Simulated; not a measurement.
# Se12Zr4S, PBE: a self-consistent calculation at fixed positions

Program: an electronic-structure code (development build), plane waves with its own PAW datasets. The cell is a crystal's, with a point defect. It was generated, and needn't be a real material.

## Input

Lengths are in Å, energies in eV and positions fractional. Keys for the starting density, mixing and convergence are left out.

```yaml
crystal:
  lattice:
    - [5.472124, -0.002787, 0.01912]
    - [-0.003862, 7.633788, -0.007635]
    - [-1.210244, -0.008902, 9.506334]
  atoms:
    - { symbol: Se, position: [0.731799, 0.151146, 0.55285] }
    - { symbol: Se, position: [0.771288, 0.64121, 0.545798] }
    - { symbol: Se, position: [0.247556, 0.377042, 0.469965] }
    - { symbol: Se, position: [0.269608, 0.874278, 0.453188] }
    - { symbol: Zr, position: [0.251997, 0.12928, 0.631271] }
    - { symbol: Zr, position: [0.257903, 0.617553, 0.66804] }
    - { symbol: Zr, position: [0.729881, 0.359831, 0.352948] }
    - { symbol: Zr, position: [0.695808, 0.866988, 0.335657] }
    - { symbol: Se, position: [0.485809, 0.136144, 0.21804] }
    - { symbol: Se, position: [0.461427, 0.605737, 0.168368] }
    - { symbol: Se, position: [0.529349, 0.374847, 0.797295] }
    - { symbol: Se, position: [0.565532, 0.875584, 0.834594] }
    - { symbol: Se, position: [0.908793, 0.146798, 0.171102] }
    - { symbol: Se, position: [0.894804, 0.620424, 0.17785] }
    - { symbol: Se, position: [0.107417, 0.378503, 0.81973] }
    - { symbol: Se, position: [0.059403, 0.851992, 0.829582] }
    - { symbol: S, position: [0.052205, 0.860336, 0.096704] }
kpoints:
  mp_grid: { grid: [4, 3, 2], shift: [0.0, 0.5, 0.0] }
magnetization:
  spin_polarized: false
scf:
  occupations: { method: fermi_dirac, width: 0.0162 }
  lower_state_search: "off"
hamiltonian:
  pseudopotentials: { kind: paw }
  xc: pbe
basis:
  ecutwfc: 420
```

## Result

- Free energy: -83277.6778 eV per cell, -4898.6869 eV per atom (its zero depends on the PAW datasets)
- Energy extrapolated to zero smearing: -83277.6741 eV per cell
- Valence electrons: 246
- k-points at the start of the run: 14
- Spin: not polarised

Electrons near each atom are the smooth valence density's integral over a sphere (radii in Å: Se 1.40, Zr 1.40, S 1.32). The spheres may overlap, only waves up to 11 Å⁻¹ are summed, and the values aren't ionic charges.

| Atom | Electrons |
|---|---|
| Se 1 | 15.20 |
| Se 2 | 15.11 |
| Se 3 | 15.28 |
| Se 4 | 15.15 |
| Zr 5 | 10.05 |
| Zr 6 | 10.11 |
| Zr 7 | 10.19 |
| Zr 8 | 10.03 |
| Se 9 | 15.26 |
| Se 10 | 15.05 |
| Se 11 | 15.11 |
| Se 12 | 14.87 |
| Se 13 | 15.08 |
| Se 14 | 15.24 |
| Se 15 | 15.13 |
| Se 16 | 14.96 |
| S 17 | 5.30 |

Long-wave Fourier components of the smooth valence density, as its integral over the cell times exp(-iG·r), in electrons:

| h k l | d, Å | Re | Im |
|---|---|---|---|
| 0 0 1 | 9.511 | -28.9 | -2.01 |
| 0 1 0 | 7.634 | -3.32 | 0.70 |
| 0 1 -1 | 5.959 | 1.79 | 15.3 |
| 0 1 1 | 5.947 | 0.22 | 5.37 |
| 1 0 0 | 5.431 | -9.28 | 3.69 |
| 1 0 -1 | 4.987 | -19.6 | -0.31 |
| 0 0 2 | 4.755 | -32.8 | -4.78 |
| 1 0 1 | 4.485 | 33.9 | 6.25 |
| 1 -1 0 | 4.428 | 0.09 | -1.90 |
| 1 1 0 | 4.423 | -1.68 | 10.9 |
| 1 -1 -1 | 4.175 | 11.3 | -0.93 |
| 1 1 -1 | 4.175 | 16.6 | 6.33 |
| 0 1 -2 | 4.040 | 7.93 | -1.83 |
| 0 1 2 | 4.033 | 0.30 | 12.1 |

This state isn't known to be the ground state.
